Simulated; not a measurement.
# Cu2FeC6N6, PBE: a self-consistent calculation at fixed positions

Program: an electronic-structure code (development build), plane waves with its own PAW datasets. The cell is disordered. It was generated, and needn't be a real material.

## Input

Lengths are in Å, energies in eV and positions fractional. Keys for the starting density, mixing and convergence are left out.

```yaml
crystal:
  lattice:
    - [6.032007, 0.733536, -0.148998]
    - [-0.217769, 6.363395, 1.032938]
    - [-0.146822, 0.050453, 6.771703]
  atoms:
    - { symbol: Cu, position: [0.567796, 0.236365, 0.196795] }
    - { symbol: Cu, position: [0.677277, 0.790255, 0.039314] }
    - { symbol: Fe, position: [0.129327, 0.762493, 0.533684] }
    - { symbol: C, position: [0.181566, 0.158372, 0.766231] }
    - { symbol: C, position: [0.74692, 0.493136, 0.77909] }
    - { symbol: C, position: [0.305336, 0.611947, 0.206571] }
    - { symbol: C, position: [0.669222, 0.719805, 0.462875] }
    - { symbol: C, position: [0.786874, 0.128619, 0.747649] }
    - { symbol: C, position: [0.033523, 0.155914, 0.279196] }
    - { symbol: "N", position: [0.483783, 0.011907, 0.576585] }
    - { symbol: "N", position: [0.445971, 0.370126, 0.605975] }
    - { symbol: "N", position: [0.37706, 0.545469, 0.87673] }
    - { symbol: "N", position: [0.110345, 0.818954, 0.928328] }
    - { symbol: "N", position: [0.020806, 0.46801, 0.041502] }
    - { symbol: "N", position: [0.944023, 0.38114, 0.513277] }
kpoints:
  mp_grid: { grid: [3, 3, 3], shift: [0.5, 0.0, 0.5] }
magnetization:
  spin_polarized: false
scf:
  occupations: { method: fermi_dirac }
  lower_state_search: "off"
hamiltonian:
  pseudopotentials: { kind: paw }
  xc: pbe
basis:
  ecutwfc: 420
```

## Result

- Free energy: -21474.9898 eV per cell, -1431.6660 eV per atom (its zero depends on the PAW datasets)
- Energy extrapolated to zero smearing: -21474.6842 eV per cell
- Valence electrons: 108
- k-points at the start of the run: 14
- Spin: not polarised

Electrons near each atom are the smooth valence density's integral over a sphere (radii in Å: Cu 1.40, Fe 1.40, C 1.06, N 1.02). The spheres may overlap, only waves up to 11 Å⁻¹ are summed, and the values aren't ionic charges.

| Atom | Electrons |
|---|---|
| Cu 1 | 17.74 |
| Cu 2 | 17.77 |
| Fe 3 | 14.62 |
| C 4 | 2.83 |
| C 5 | 2.91 |
| C 6 | 2.90 |
| C 7 | 2.89 |
| C 8 | 2.88 |
| C 9 | 2.87 |
| N 10 | 4.14 |
| N 11 | 4.09 |
| N 12 | 4.12 |
| N 13 | 4.13 |
| N 14 | 4.11 |
| N 15 | 4.14 |

Long-wave Fourier components of the smooth valence density, as its integral over the cell times exp(-iG·r), in electrons:

| h k l | d, Å | Re | Im |
|---|---|---|---|
| 0 0 1 | 6.665 | 6.10 | -5.93 |
| 0 1 0 | 6.332 | -2.30 | 8.99 |
| 1 0 0 | 6.047 | -10.9 | 8.17 |
| 0 1 1 | 5.046 | -11.2 | 2.07 |
| 1 0 -1 | 4.618 | -23.1 | 5.77 |
| 1 1 0 | 4.586 | 1.20 | 16.9 |
| 1 0 1 | 4.351 | -2.51 | 30.6 |
| 0 1 -1 | 4.240 | 9.17 | 5.46 |
| 1 -1 0 | 4.188 | -6.36 | -8.64 |
| 1 1 1 | 3.927 | -5.13 | 1.98 |
| 1 -1 -1 | 3.824 | 18.3 | 10.4 |
| 1 1 -1 | 3.645 | -24.3 | -4.00 |
| 0 0 2 | 3.333 | 14.9 | -21.7 |
| 1 -1 1 | 3.321 | 12.3 | 17.4 |

This state isn't known to be the ground state.
